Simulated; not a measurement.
# Ce4Cu4, PBE: a self-consistent calculation at fixed positions

Program: an electronic-structure code (development build), plane waves with its own PAW datasets. The cell matches entry 2310300 of the Crystallography Open Database, at 1.001 times its volume per atom.

## Input

Lengths are in Å, energies in eV and positions fractional. Keys for the starting density, mixing and convergence are left out.

```yaml
crystal:
  lattice:
    - [7.30233813, 0.0, 0.0]
    - [0.0, 4.30137726, 0.0]
    - [0.0, 0.0, 6.36203706]
  atoms:
    - { symbol: Ce, position: [0.167, 0.25, 0.1469] }
    - { symbol: Ce, position: [0.333, 0.75, 0.6469] }
    - { symbol: Ce, position: [0.667, 0.25, 0.3531] }
    - { symbol: Ce, position: [0.833, 0.75, 0.8531] }
    - { symbol: Cu, position: [0.0413, 0.25, 0.6034] }
    - { symbol: Cu, position: [0.4587, 0.75, 0.1034] }
    - { symbol: Cu, position: [0.5413, 0.25, 0.8966] }
    - { symbol: Cu, position: [0.9587, 0.75, 0.3966] }
kpoints:
  mp_grid: { grid: [3, 4, 3], shift: [0.5, 0.0, 0.5] }
magnetization:
  spin_polarized: true
scf:
  occupations: { method: fermi_dirac }
hamiltonian:
  pseudopotentials: { kind: paw }
  xc: pbe
basis:
  ecutwfc: 420
```

## Result

- Free energy: -52803.5773 eV per cell, -6600.4472 eV per atom (its zero depends on the PAW datasets)
- Energy extrapolated to zero smearing: -52803.1172 eV per cell
- Valence electrons: 124
- k-points at the start of the run: 12
- Spin: collinear
- Total spin moment of the cell: about 4.9 μB

Electrons near each atom are the smooth valence density's integral over a sphere (radii in Å: Ce 1.40, Cu 1.40). The spheres may overlap, only waves up to 11 Å⁻¹ are summed, and the values aren't ionic charges. The spin moments are the program's own, from other spheres that don't overlap.

| Atom | Electrons | Spin moment, μB |
|---|---|---|
| Ce 1 | 9.31 | 0.93 |
| Ce 2 | 9.31 | 0.93 |
| Ce 3 | 9.31 | 0.93 |
| Ce 4 | 9.31 | 0.93 |
| Cu 5 | 18.52 | 0.01 |
| Cu 6 | 18.52 | 0.01 |
| Cu 7 | 18.52 | 0.01 |
| Cu 8 | 18.52 | 0.01 |

Long-wave Fourier components of the smooth valence density, as its integral over the cell times exp(-iG·r), in electrons:

| h k l | d, Å | Re | Im |
|---|---|---|---|
| 1 0 1 | 4.797 | -42.8 | 0.00 |
| 1 0 -1 | 4.797 | -42.8 | 0.00 |
| 2 0 0 | 3.651 | 42.5 | 0.00 |
| 0 1 1 | 3.563 | 19.1 | 0.00 |
| 0 1 -1 | 3.563 | -19.1 | 0.00 |
| 1 1 1 | 3.202 | 1.68 | 0.00 |
| 1 1 -1 | 3.202 | 1.68 | 0.00 |
| 1 -1 1 | 3.202 | -1.68 | 0.00 |
| 1 -1 -1 | 3.202 | -1.68 | 0.00 |
| 0 0 2 | 3.181 | 10.5 | 0.00 |
| 2 0 1 | 3.167 | 4.23 | 0.00 |
| 2 0 -1 | 3.167 | -4.23 | 0.00 |
| 1 0 2 | 2.916 | -28.7 | 0.00 |
| 1 0 -2 | 2.916 | 28.7 | 0.00 |

This state isn't known to be the ground state. An open f shell has many self-consistent states, and a run often ends in a higher one.
